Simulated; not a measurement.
# S16Tl8Au4P4, a composed functional: a self-consistent calculation at fixed positions

Program: an electronic-structure code (development build), plane waves with its own PAW datasets. The cell is a slab in vacuum. It was generated, and needn't be a real material.

## Input

Lengths are in Å, energies in eV and positions fractional. Keys for the starting density, mixing and convergence are left out.

```yaml
crystal:
  lattice:
    - [9.480146, 0.0, 0.0]
    - [0.000683, -6.87628, 0.0]
    - [0.0, 0.0, 29.49975709]
  atoms:
    - { symbol: S, position: [0.210687, 0.482362, 0.39499377] }
    - { symbol: S, position: [0.159671, 0.500513, 0.61530308] }
    - { symbol: S, position: [0.727599, 0.989467, 0.4450756] }
    - { symbol: S, position: [0.680273, 0.996324, 0.66917928] }
    - { symbol: S, position: [0.730639, 0.515302, 0.44457436] }
    - { symbol: S, position: [0.676587, 0.510944, 0.66953655] }
    - { symbol: S, position: [0.209726, 0.024159, 0.39317086] }
    - { symbol: S, position: [0.169452, 0.008637, 0.61678167] }
    - { symbol: Tl, position: [0.14985, 0.257682, 0.28813797] }
    - { symbol: Tl, position: [0.102178, 0.239058, 0.51804025] }
    - { symbol: Tl, position: [0.832109, 0.747447, 0.32448127] }
    - { symbol: Tl, position: [0.780023, 0.752412, 0.54885538] }
    - { symbol: S, position: [0.468755, 0.234341, 0.48766389] }
    - { symbol: S, position: [0.428483, 0.250274, 0.71186203] }
    - { symbol: S, position: [0.473973, 0.745562, 0.34700986] }
    - { symbol: S, position: [0.427748, 0.744978, 0.57728617] }
    - { symbol: Au, position: [0.973168, 0.515257, 0.41802895] }
    - { symbol: Au, position: [0.91473, 0.521742, 0.64503878] }
    - { symbol: Au, position: [0.960607, 0.988985, 0.41736544] }
    - { symbol: Au, position: [0.922166, 0.01776, 0.64355638] }
    - { symbol: P, position: [0.684889, 0.232918, 0.48417956] }
    - { symbol: P, position: [0.64274, 0.241889, 0.70889037] }
    - { symbol: P, position: [0.255843, 0.748489, 0.35518518] }
    - { symbol: P, position: [0.21761, 0.748369, 0.58040257] }
    - { symbol: Tl, position: [0.513776, 0.251976, 0.36869975] }
    - { symbol: Tl, position: [0.480659, 0.251513, 0.59329401] }
    - { symbol: Tl, position: [0.421158, 0.738762, 0.46214992] }
    - { symbol: Tl, position: [0.378916, 0.740088, 0.68948427] }
    - { symbol: S, position: [0.841027, 0.256549, 0.32037228] }
    - { symbol: S, position: [0.79763, 0.261125, 0.54527125] }
    - { symbol: S, position: [0.165711, 0.75242, 0.29232923] }
    - { symbol: S, position: [0.104003, 0.75463, 0.5188363] }
kpoints:
  mp_grid: { grid: [2, 3, 1], shift: [0.5, 0.5, 0.0] }
magnetization:
  spin_polarized: false
scf:
  occupations: { method: fermi_dirac }
  lower_state_search: "off"
hamiltonian:
  pseudopotentials: { kind: paw }
  xc: { exchange: r2scan, correlation: pbe }
efield:
  axis: 3
  dipole_correction: true
basis:
  ecutwfc: 500
```

## Result

- Free energy: -161838.4768 eV per cell, -5057.4524 eV per atom (its zero depends on the PAW datasets)
- Energy extrapolated to zero smearing: -161838.3053 eV per cell
- Valence electrons: 296
- k-points at the start of the run: 3
- Spin: not polarised

Electrons near each atom are the smooth valence density's integral over a sphere (radii in Å: S 1.32, Tl 1.40, Au 1.40, P 1.39). The spheres may overlap, only waves up to 11 Å⁻¹ are summed, and the values aren't ionic charges.

| Atom | Electrons |
|---|---|
| S 1 | 5.37 |
| S 2 | 5.45 |
| S 3 | 5.49 |
| S 4 | 5.42 |
| S 5 | 5.29 |
| S 6 | 5.35 |
| S 7 | 5.29 |
| S 8 | 5.39 |
| Tl 9 | 11.10 |
| Tl 10 | 11.11 |
| Tl 11 | 11.07 |
| Tl 12 | 11.10 |
| S 13 | 5.40 |
| S 14 | 5.37 |
| S 15 | 5.37 |
| S 16 | 5.48 |
| Au 17 | 17.79 |
| Au 18 | 17.76 |
| Au 19 | 17.77 |
| Au 20 | 17.74 |
| P 21 | 5.16 |
| P 22 | 4.92 |
| P 23 | 5.09 |
| P 24 | 5.42 |
| Tl 25 | 11.09 |
| Tl 26 | 11.10 |
| Tl 27 | 11.11 |
| Tl 28 | 11.10 |
| S 29 | 5.00 |
| S 30 | 5.35 |
| S 31 | 5.40 |
| S 32 | 5.35 |

Long-wave Fourier components of the smooth valence density, as the integral over the cell of the density times exp(-iG·r), in electrons:

| h k l | d, Å | Re | Im |
|---|---|---|---|
| 0 0 1 | 29.500 | -207 | 3.17 |
| 0 0 2 | 14.750 | 32.4 | -1.84 |
| 0 0 3 | 9.833 | 69.9 | -8.21 |
| 1 0 0 | 9.480 | 37.5 | 10.5 |
| 1 0 1 | 9.025 | -42.6 | -27.4 |
| 1 0 -1 | 9.025 | -15.5 | 5.73 |
| 1 0 2 | 7.975 | 17.4 | 13.2 |
| 1 0 -2 | 7.975 | -0.62 | -0.71 |
| 0 0 4 | 7.375 | -53.4 | 23.7 |
| 0 1 0 | 6.876 | -1.07 | 2.88 |
| 1 0 3 | 6.825 | 19.7 | 13.9 |
| 1 0 -3 | 6.825 | 6.33 | -2.02 |
| 0 1 1 | 6.697 | -0.21 | -3.48 |
| 0 1 -1 | 6.697 | 0.23 | -4.46 |

This state isn't known to be the ground state.
